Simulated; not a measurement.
# Bi8S8Br8, r2SCAN: a self-consistent calculation at fixed positions

Program: an electronic-structure code (development build), plane waves with its own PAW datasets. The cell is strained, with displaced atoms. It was generated, and needn't be a real material.

## Input

Lengths are in Å, energies in eV and positions fractional. Keys for the starting density, mixing and convergence are left out.

```yaml
crystal:
  lattice:
    - [7.740511, 0.111381, -0.094436]
    - [0.134712, 9.518238, -0.051675]
    - [-0.094436, -0.042725, 7.984481]
  atoms:
    - { symbol: Bi, position: [0.16765, 0.108146, 0.131253] }
    - { symbol: Bi, position: [0.14883, 0.130799, 0.664381] }
    - { symbol: Bi, position: [0.835013, 0.900841, 0.389194] }
    - { symbol: Bi, position: [0.795386, 0.853854, 0.916265] }
    - { symbol: Bi, position: [0.603839, 0.364602, 0.105448] }
    - { symbol: Bi, position: [0.625837, 0.372457, 0.603048] }
    - { symbol: Bi, position: [0.392818, 0.640353, 0.37459] }
    - { symbol: Bi, position: [0.354044, 0.642121, 0.859001] }
    - { symbol: S, position: [0.793465, 0.010318, 0.097011] }
    - { symbol: S, position: [0.836406, 0.044528, 0.623662] }
    - { symbol: S, position: [0.180889, 0.992274, 0.389591] }
    - { symbol: S, position: [0.201514, 0.980173, 0.87236] }
    - { symbol: S, position: [0.321364, 0.464046, 0.131869] }
    - { symbol: S, position: [0.327645, 0.476781, 0.643553] }
    - { symbol: S, position: [0.678552, 0.541625, 0.391016] }
    - { symbol: S, position: [0.671473, 0.568323, 0.89279] }
    - { symbol: Br, position: [0.470245, 0.824705, 0.134076] }
    - { symbol: Br, position: [0.47131, 0.867232, 0.648455] }
    - { symbol: Br, position: [0.528328, 0.186785, 0.370546] }
    - { symbol: Br, position: [0.496998, 0.188045, 0.89241] }
    - { symbol: Br, position: [0.942719, 0.696604, 0.11684] }
    - { symbol: Br, position: [0.967541, 0.663104, 0.625392] }
    - { symbol: Br, position: [0.062854, 0.352014, 0.404537] }
    - { symbol: Br, position: [0.993976, 0.30502, 0.845879] }
kpoints:
  mp_grid: { grid: [3, 2, 3], shift: [0.0, 0.0, 0.5] }
magnetization:
  spin_polarized: false
scf:
  occupations: { method: cold, width: 0.0237 }
  lower_state_search: "off"
hamiltonian:
  pseudopotentials: { kind: paw }
  xc: r2scan
basis:
  ecutwfc: 500
```

## Result

- Free energy: -128879.5627 eV per cell, -5369.9818 eV per atom (its zero depends on the PAW datasets)
- Energy extrapolated to zero smearing: -128879.5627 eV per cell
- Valence electrons: 224
- k-points at the start of the run: 10
- Spin: not polarised

Electrons near each atom are the smooth valence density's integral over a sphere (radii in Å: Bi 1.40, S 1.32, Br 1.40). The spheres may overlap, only waves up to 11 Å⁻¹ are summed, and the values aren't ionic charges.

| Atom | Electrons |
|---|---|
| Bi 1 | 12.82 |
| Bi 2 | 13.07 |
| Bi 3 | 12.80 |
| Bi 4 | 13.16 |
| Bi 5 | 12.89 |
| Bi 6 | 12.82 |
| Bi 7 | 12.82 |
| Bi 8 | 12.85 |
| S 9 | 5.85 |
| S 10 | 5.52 |
| S 11 | 5.50 |
| S 12 | 5.71 |
| S 13 | 5.46 |
| S 14 | 5.55 |
| S 15 | 5.54 |
| S 16 | 5.39 |
| Br 17 | 6.20 |
| Br 18 | 6.12 |
| Br 19 | 6.19 |
| Br 20 | 6.23 |
| Br 21 | 6.26 |
| Br 22 | 6.08 |
| Br 23 | 6.11 |
| Br 24 | 6.22 |

Long-wave Fourier components of the smooth valence density, as its integral over the cell times exp(-iG·r), in electrons:

| h k l | d, Å | Re | Im |
|---|---|---|---|
| 0 1 0 | 9.515 | 4.79 | 1.10 |
| 0 0 1 | 7.982 | 2.48 | 3.53 |
| 1 0 0 | 7.737 | -15.3 | 0.37 |
| 0 1 -1 | 6.146 | 2.13 | 6.25 |
| 1 1 0 | 6.088 | 27.6 | -2.37 |
| 0 1 1 | 6.085 | 6.53 | 2.51 |
| 1 -1 0 | 5.921 | 43.9 | 2.16 |
| 1 0 -1 | 5.623 | -7.01 | -3.39 |
| 1 0 1 | 5.490 | -0.49 | 4.34 |
| 1 1 -1 | 4.901 | -12.4 | 3.14 |
| 1 -1 -1 | 4.783 | 6.51 | 0.70 |
| 1 1 1 | 4.783 | 1.44 | 0.50 |
| 0 2 0 | 4.758 | 5.20 | -1.59 |
| 1 -1 1 | 4.729 | 0.56 | -7.54 |

This state isn't known to be the ground state.
